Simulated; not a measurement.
# Pb4Te4Cu6, a composed functional: a self-consistent calculation at fixed positions

Program: an electronic-structure code (development build), plane waves with its own PAW datasets. The cell is a known structure type with other elements put in, at an estimated volume. It was generated, and needn't be a real material.

## Input

Lengths are in Å, energies in eV and positions fractional. Keys for the starting density, mixing and convergence are left out.

```yaml
crystal:
  lattice:
    - [8.455871, 0.0, 0.0]
    - [0.0, 5.839261, 0.0]
    - [0.0, 0.0, 6.212149]
  atoms:
    - { symbol: Pb, position: [0.25, 0.75, 0.8069] }
    - { symbol: Pb, position: [0.75, 0.25, 0.1931] }
    - { symbol: Pb, position: [0.25, 0.25, 0.2571] }
    - { symbol: Pb, position: [0.75, 0.75, 0.7429] }
    - { symbol: Te, position: [0.9558, 0.25, 0.6656] }
    - { symbol: Te, position: [0.5442, 0.25, 0.6656] }
    - { symbol: Te, position: [0.4558, 0.75, 0.3344] }
    - { symbol: Te, position: [0.0442, 0.75, 0.3344] }
    - { symbol: Cu, position: [0.25, 0.25, 0.7826] }
    - { symbol: Cu, position: [0.75, 0.75, 0.2174] }
    - { symbol: Cu, position: [0.0, 0.0, 0.0] }
    - { symbol: Cu, position: [0.5, 0.5, 0.0] }
    - { symbol: Cu, position: [0.5, 0.0, 0.0] }
    - { symbol: Cu, position: [0.0, 0.5, 0.0] }
kpoints:
  mp_grid: { grid: [2, 3, 3], shift: [0.5, 0.5, 0.0] }
magnetization:
  spin_polarized: false
scf:
  occupations: { method: fermi_dirac, width: 0.0119 }
  lower_state_search: "off"
hamiltonian:
  pseudopotentials: { kind: paw }
  xc: { exchange: r2scan, correlation: pbesol }
basis:
  ecutwfc: 500
```

## Result

- Free energy: -115573.8412 eV per cell, -8255.2744 eV per atom (its zero depends on the PAW datasets)
- Energy extrapolated to zero smearing: -115573.8381 eV per cell
- Valence electrons: 234
- k-points at the start of the run: 4
- Spin: not polarised

Electrons near each atom are the smooth valence density's integral over a sphere (radii in Å: Pb 1.40, Te 1.40, Cu 1.40). The spheres may overlap, only waves up to 11 Å⁻¹ are summed, and the values aren't ionic charges.

| Atom | Electrons |
|---|---|
| Pb 1 | 11.98 |
| Pb 2 | 11.98 |
| Pb 3 | 11.93 |
| Pb 4 | 11.93 |
| Te 5 | 14.22 |
| Te 6 | 14.22 |
| Te 7 | 14.22 |
| Te 8 | 14.22 |
| Cu 9 | 18.47 |
| Cu 10 | 18.47 |
| Cu 11 | 18.53 |
| Cu 12 | 18.53 |
| Cu 13 | 18.53 |
| Cu 14 | 18.53 |

Long-wave Fourier components of the smooth valence density, as its integral over the cell times exp(-iG·r), in electrons:

| h k l | d, Å | Re | Im |
|---|---|---|---|
| 0 0 1 | 6.212 | 57.2 | 0.00 |
| 1 0 1 | 5.006 | 20.0 | 0.00 |
| 1 0 -1 | 5.006 | -20.0 | 0.00 |
| 1 1 0 | 4.805 | -20.0 | 0.00 |
| 1 -1 0 | 4.805 | 20.0 | 0.00 |
| 0 1 1 | 4.255 | 35.2 | 0.00 |
| 0 1 -1 | 4.255 | -35.2 | 0.00 |
| 2 0 0 | 4.228 | 33.9 | 0.00 |
| 1 1 1 | 3.801 | -5.45 | 0.00 |
| 1 1 -1 | 3.801 | -5.45 | 0.00 |
| 1 -1 1 | 3.801 | 5.45 | 0.00 |
| 1 -1 -1 | 3.801 | 5.45 | 0.00 |
| 2 0 1 | 3.495 | 32.2 | 0.00 |
| 2 0 -1 | 3.495 | 32.2 | 0.00 |

This state isn't known to be the ground state.
